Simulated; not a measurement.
# Cs2Sb2O4, r2SCAN: a self-consistent calculation at fixed positions

Program: an electronic-structure code (development build), plane waves with its own PAW datasets. The cell is strained, with displaced atoms. It was generated, and needn't be a real material.

## Input

Lengths are in Å, energies in eV and positions fractional. Keys for the starting density, mixing and convergence are left out.

```yaml
crystal:
  lattice:
    - [3.927807, 4.779776, 0.025588]
    - [3.934896, -4.785654, 0.034551]
    - [2.824452, 0.002204, -4.619729]
  atoms:
    - { symbol: Cs, position: [0.659599, 0.376547, 0.7464] }
    - { symbol: Cs, position: [0.359031, 0.661748, 0.229816] }
    - { symbol: Sb, position: [0.075396, 0.918748, 0.742245] }
    - { symbol: Sb, position: [0.934918, 0.091988, 0.247879] }
    - { symbol: O, position: [0.78479, 0.868523, 0.723804] }
    - { symbol: O, position: [0.129592, 0.219629, 0.813392] }
    - { symbol: O, position: [0.211681, 0.139479, 0.268883] }
    - { symbol: O, position: [0.861769, 0.775383, 0.242385] }
kpoints:
  mp_grid: { grid: [3, 3, 4], shift: [0.5, 0.0, 0.0] }
magnetization:
  spin_polarized: false
scf:
  occupations: { method: fermi_dirac, width: 0.0209 }
  lower_state_search: "off"
hamiltonian:
  pseudopotentials: { kind: paw }
  xc: r2scan
basis:
  ecutwfc: 500
```

## Result

- Free energy: -26645.4890 eV per cell, -3330.6861 eV per atom (its zero depends on the PAW datasets)
- Energy extrapolated to zero smearing: -26645.4890 eV per cell
- Valence electrons: 72
- k-points at the start of the run: 19
- Spin: not polarised

Electrons near each atom are the smooth valence density's integral over a sphere (radii in Å: Cs 1.40, Sb 1.40, O 0.95). The spheres may overlap, only waves up to 11 Å⁻¹ are summed, and the values aren't ionic charges.

| Atom | Electrons |
|---|---|
| Cs 1 | 6.73 |
| Cs 2 | 6.71 |
| Sb 3 | 13.61 |
| Sb 4 | 14.11 |
| O 5 | 5.84 |
| O 6 | 5.75 |
| O 7 | 5.91 |
| O 8 | 5.73 |

Long-wave Fourier components of the smooth valence density, as the integral over the cell of the density times exp(-iG·r), in electrons:

| h k l | d, Å | Re | Im |
|---|---|---|---|
| 0 1 0 | 5.515 | 22.6 | 0.05 |
| 1 0 0 | 5.504 | 25.0 | 0.03 |
| 1 -1 0 | 4.783 | 28.7 | 0.28 |
| 1 0 1 | 4.641 | -1.00 | -1.99 |
| 0 0 1 | 4.641 | 0.98 | -0.48 |
| 0 1 1 | 4.640 | -2.52 | -2.08 |
| 1 1 1 | 3.817 | -2.59 | -0.93 |
| 1 1 0 | 3.370 | 14.6 | -2.71 |
| 1 -1 1 | 3.334 | 13.8 | 1.58 |
| 1 -1 -1 | 3.328 | -13.2 | 1.83 |
| 0 1 -1 | 2.986 | 2.00 | -1.50 |
| 0 2 1 | 2.985 | -29.2 | 1.65 |
| 2 0 1 | 2.982 | 24.7 | -1.83 |
| 1 0 -1 | 2.982 | -0.17 | -1.24 |

This state isn't known to be the ground state.
